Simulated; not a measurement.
# Cr2B6Pr, PBE: a self-consistent calculation at fixed positions

Program: an electronic-structure code (development build), plane waves with its own PAW datasets. The cell is a known structure type with other elements put in, at an estimated volume. It was generated, and needn't be a real material.

## Input

Lengths are in Å, energies in eV and positions fractional. Keys for the starting density, mixing and convergence are left out.

```yaml
crystal:
  lattice:
    - [0.0, 0.0, 3.082534]
    - [3.259417, -4.132901, 1.541267]
    - [3.259417, 4.132901, -1.541267]
  atoms:
    - { symbol: Cr, position: [0.152, 0.848, 0.152] }
    - { symbol: Cr, position: [0.848, 0.152, 0.848] }
    - { symbol: B, position: [0.33, 0.88, 0.54] }
    - { symbol: B, position: [0.67, 0.12, 0.46] }
    - { symbol: B, position: [0.67, 0.54, 0.88] }
    - { symbol: B, position: [0.33, 0.46, 0.12] }
    - { symbol: B, position: [0.5, 0.865, 0.865] }
    - { symbol: B, position: [0.5, 0.135, 0.135] }
    - { symbol: Pr, position: [0.0, 0.5, 0.5] }
kpoints:
  mp_grid: { grid: [6, 4, 4], shift: [0.0, 0.5, 0.5] }
magnetization:
  spin_polarized: false
scf:
  occupations: { method: fermi_dirac }
  lower_state_search: "off"
hamiltonian:
  pseudopotentials: { kind: paw }
  xc: pbe
basis:
  ecutwfc: 420
```

## Result

- Free energy: -14627.0317 eV per cell, -1625.2257 eV per atom (its zero depends on the PAW datasets)
- Energy extrapolated to zero smearing: -14626.8998 eV per cell
- Valence electrons: 59
- k-points at the start of the run: 32
- Spin: not polarised

Electrons near each atom are the smooth valence density's integral over a sphere (radii in Å: Cr 1.40, B 1.15, Pr 1.40). The spheres may overlap, only waves up to 11 Å⁻¹ are summed, and the values aren't ionic charges.

| Atom | Electrons |
|---|---|
| Cr 1 | 14.31 |
| Cr 2 | 14.31 |
| B 3 | 3.12 |
| B 4 | 3.12 |
| B 5 | 3.12 |
| B 6 | 3.12 |
| B 7 | 3.55 |
| B 8 | 3.55 |
| Pr 9 | 10.91 |

Long-wave Fourier components of the smooth valence density, as its integral over the cell times exp(-iG·r), in electrons:

| h k l | d, Å | Re | Im |
|---|---|---|---|
| 0 0 1 | 5.119 | 6.33 | 0.00 |
| 0 1 0 | 5.119 | 6.33 | 0.00 |
| 0 1 -1 | 4.133 | 0.44 | 0.00 |
| 0 1 1 | 3.259 | 20.3 | 0.00 |
| 1 0 0 | 2.888 | 10.6 | 0.00 |
| 1 1 -1 | 2.888 | 10.6 | 0.00 |
| 1 0 -1 | 2.787 | 12.6 | 0.00 |
| 1 1 0 | 2.787 | 12.6 | 0.00 |
| 0 0 2 | 2.559 | 0.27 | 0.00 |
| 0 2 0 | 2.559 | 0.27 | 0.00 |
| 0 1 -2 | 2.538 | -17.6 | 0.00 |
| 0 2 -1 | 2.538 | -17.6 | 0.00 |
| 1 0 1 | 2.311 | -10.1 | 0.00 |
| 1 1 -2 | 2.311 | -10.1 | 0.00 |

This state isn't known to be the ground state.
